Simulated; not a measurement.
# RbO, PBE: a self-consistent calculation at fixed positions

Program: an electronic-structure code (development build), plane waves with its own PAW datasets. The system is an isolated atom, molecule or cluster in a periodic box.

## Input

Lengths are in Å, energies in eV and positions fractional. Keys for the starting density, mixing and convergence are left out.

```yaml
crystal:
  lattice:
    - [9.737296, 0.0, 0.0]
    - [0.0, 8.681854, 0.0]
    - [0.0, 0.0, 7.958082]
  atoms:
    - { symbol: Rb, position: [0.454194, 0.658445, 0.067403] }
    - { symbol: O, position: [0.573661, 0.428559, 0.949781] }
kpoints:
  mp_grid: { grid: [1, 1, 1], shift: [0.0, 0.0, 0.0] }
magnetization:
  spin_polarized: false
scf:
  occupations: { method: fermi_dirac }
  lower_state_search: "off"
hamiltonian:
  pseudopotentials: { kind: paw }
  xc: pbe
basis:
  ecutwfc: 420
```

## Result

- Free energy: -3831.3364 eV per cell, -1915.6682 eV per atom (its zero depends on the PAW datasets)
- Energy extrapolated to zero smearing: -3831.2014 eV per cell
- Valence electrons: 15
- k-points at the start of the run: 1
- Spin: not polarised

Electrons near each atom are the smooth valence density's integral over a sphere (radii in Å: Rb 1.40, O 0.95). The spheres may overlap, only waves up to 11 Å⁻¹ are summed, and the values aren't ionic charges.

| Atom | Electrons |
|---|---|
| Rb 1 | 7.47 |
| O 2 | 5.31 |

Long-wave Fourier components of the smooth valence density, as its integral over the cell times exp(-iG·r), in electrons:

| h k l | d, Å | Re | Im |
|---|---|---|---|
| 1 0 0 | 9.737 | -13.2 | 0.68 |
| 0 1 0 | 8.682 | -9.85 | 3.57 |
| 0 0 1 | 7.958 | 12.8 | -1.11 |
| 1 1 0 | 6.480 | 11.5 | -4.71 |
| 1 -1 0 | 6.480 | 5.73 | 1.94 |
| 1 0 1 | 6.162 | -12.9 | 1.83 |
| 1 0 -1 | 6.162 | -9.58 | -0.34 |
| 0 1 1 | 5.866 | -5.33 | 2.63 |
| 0 1 -1 | 5.866 | -11.7 | 2.95 |
| 1 1 1 | 5.025 | 8.19 | -4.16 |
| 1 1 -1 | 5.025 | 11.6 | -3.66 |
| 1 -1 1 | 5.025 | 8.93 | 1.71 |
| 1 -1 -1 | 5.025 | 1.04 | 0.91 |
| 2 0 0 | 4.869 | 8.72 | -1.03 |

This state isn't known to be the ground state.
